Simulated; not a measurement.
# YGa4Ti2, r2SCAN: a self-consistent calculation at fixed positions

Program: an electronic-structure code (development build), plane waves with its own PAW datasets. The cell is strained, with displaced atoms. It was generated, and needn't be a real material.

## Input

Lengths are in Å, energies in eV and positions fractional. Keys for the starting density, mixing and convergence are left out.

```yaml
crystal:
  lattice:
    - [-3.370252, 3.358408, 2.731141]
    - [3.390334, -3.397399, 2.803442]
    - [3.38426, 3.411407, -2.778863]
  atoms:
    - { symbol: "Y", position: [0.014774, 0.994343, 0.018668] }
    - { symbol: Ga, position: [0.333434, 0.2963, 0.634531] }
    - { symbol: Ga, position: [0.374457, 0.765681, 0.035241] }
    - { symbol: Ga, position: [0.670244, 0.690007, 0.395964] }
    - { symbol: Ga, position: [0.721926, 0.339279, 0.002074] }
    - { symbol: Ti, position: [0.780333, 0.268603, 0.553303] }
    - { symbol: Ti, position: [0.300691, 0.787915, 0.527147] }
kpoints:
  mp_grid: { grid: [4, 4, 4], shift: [0.5, 0.5, 0.0] }
magnetization:
  spin_polarized: false
scf:
  occupations: { method: fermi_dirac, width: 0.0196 }
  lower_state_search: "off"
hamiltonian:
  pseudopotentials: { kind: paw }
  xc: r2scan
basis:
  ecutwfc: 500
```

## Result

- Free energy: -24032.9794 eV per cell, -3433.2828 eV per atom (its zero depends on the PAW datasets)
- Energy extrapolated to zero smearing: -24032.9757 eV per cell
- Valence electrons: 87
- k-points at the start of the run: 32
- Spin: not polarised

Electrons near each atom are the smooth valence density's integral over a sphere (radii in Å: Y 1.40, Ga 1.40, Ti 1.40). The spheres may overlap, only waves up to 11 Å⁻¹ are summed, and the values aren't ionic charges.

| Atom | Electrons |
|---|---|
| Y 1 | 8.84 |
| Ga 2 | 12.27 |
| Ga 3 | 12.26 |
| Ga 4 | 12.24 |
| Ga 5 | 12.29 |
| Ti 6 | 10.89 |
| Ti 7 | 10.92 |

Long-wave Fourier components of the smooth valence density, as its integral over the cell times exp(-iG·r), in electrons:

| h k l | d, Å | Re | Im |
|---|---|---|---|
| 0 0 1 | 4.798 | -5.11 | 2.90 |
| 1 -1 0 | 4.778 | -6.51 | -1.17 |
| 0 1 -1 | 4.314 | -10.8 | 1.23 |
| 0 1 0 | 4.301 | -3.15 | 1.36 |
| 1 0 -1 | 4.271 | -2.62 | 1.20 |
| 1 0 0 | 4.255 | -13.7 | 2.68 |
| 1 -1 -1 | 3.387 | -10.5 | -0.23 |
| 1 -1 1 | 3.385 | -4.00 | -3.70 |
| 1 1 -1 | 2.767 | 24.2 | -3.68 |
| 1 -2 1 | 2.671 | 11.0 | 3.84 |
| 0 1 -2 | 2.670 | 15.1 | 6.48 |
| 1 -2 0 | 2.668 | 13.9 | 4.25 |
| 0 1 1 | 2.661 | 17.6 | -0.30 |
| 1 0 -2 | 2.660 | 10.9 | 2.72 |

This state isn't known to be the ground state.
